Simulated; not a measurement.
# Li2GeTeO6, a composed functional: a self-consistent calculation at fixed positions

Program: an electronic-structure code (development build), plane waves with its own PAW datasets. The cell is strained, with displaced atoms. It was generated, and needn't be a real material.

## Input

Lengths are in Å, energies in eV and positions fractional. Keys for the starting density, mixing and convergence are left out.

```yaml
crystal:
  lattice:
    - [2.545247, 4.284356, -0.051942]
    - [-2.591376, 4.310989, -0.084916]
    - [0.046913, -2.940688, 4.808786]
  atoms:
    - { symbol: Li, position: [0.302308, 0.303709, 0.907161] }
    - { symbol: Li, position: [0.030595, 0.040427, 0.090686] }
    - { symbol: Ge, position: [0.496675, 0.507797, 0.512363] }
    - { symbol: Te, position: [0.818078, 0.823489, 0.472055] }
    - { symbol: O, position: [0.872184, 0.612968, 0.72869] }
    - { symbol: O, position: [0.241546, 0.870601, 0.729848] }
    - { symbol: O, position: [0.620465, 0.240794, 0.727323] }
    - { symbol: O, position: [0.092679, 0.458985, 0.273475] }
    - { symbol: O, position: [0.716798, 0.112973, 0.283157] }
    - { symbol: O, position: [0.453184, 0.723687, 0.280121] }
kpoints:
  mp_grid: { grid: [4, 4, 4], shift: [0.5, 0.5, 0.0] }
magnetization:
  spin_polarized: false
scf:
  occupations: { method: fermi_dirac }
  lower_state_search: "off"
hamiltonian:
  pseudopotentials: { kind: paw }
  xc: { exchange: pbe, correlation: lda }
basis:
  ecutwfc: 420
```

## Result

- Free energy: -15236.1042 eV per cell, -1523.6104 eV per atom (its zero depends on the PAW datasets)
- Energy extrapolated to zero smearing: -15236.1042 eV per cell
- Valence electrons: 72
- k-points at the start of the run: 32
- Spin: not polarised

Electrons near each atom are the smooth valence density's integral over a sphere (radii in Å: Li 1.40, Ge 1.40, Te 1.40, O 0.95). The spheres may overlap, only waves up to 11 Å⁻¹ are summed, and the values aren't ionic charges.

| Atom | Electrons |
|---|---|
| Li 1 | 2.99 |
| Li 2 | 3.07 |
| Ge 3 | 14.38 |
| Te 4 | 15.28 |
| O 5 | 5.77 |
| O 6 | 5.78 |
| O 7 | 5.78 |
| O 8 | 5.84 |
| O 9 | 5.81 |
| O 10 | 5.88 |

Long-wave Fourier components of the smooth valence density, as its integral over the cell times exp(-iG·r), in electrons:

| h k l | d, Å | Re | Im |
|---|---|---|---|
| 0 0 1 | 4.761 | -24.7 | -0.96 |
| 0 1 0 | 4.197 | -6.51 | 10.5 |
| 1 0 0 | 4.189 | -6.42 | 10.5 |
| 1 1 -1 | 4.150 | -5.90 | -10.8 |
| 0 1 -1 | 3.811 | 6.13 | -11.0 |
| 1 0 -1 | 3.748 | 6.58 | -10.6 |
| 1 1 0 | 3.631 | 5.92 | 9.81 |
| 1 1 -2 | 2.790 | 7.01 | 11.0 |
| 1 0 1 | 2.763 | 7.94 | -10.8 |
| 0 1 1 | 2.743 | 7.04 | -10.9 |
| 1 -1 0 | 2.568 | 7.61 | 0.78 |
| 1 2 -1 | 2.512 | 8.80 | 0.49 |
| 2 1 -1 | 2.490 | 8.79 | 0.61 |
| 0 1 -2 | 2.431 | -2.17 | 3.90 |

This state isn't known to be the ground state.
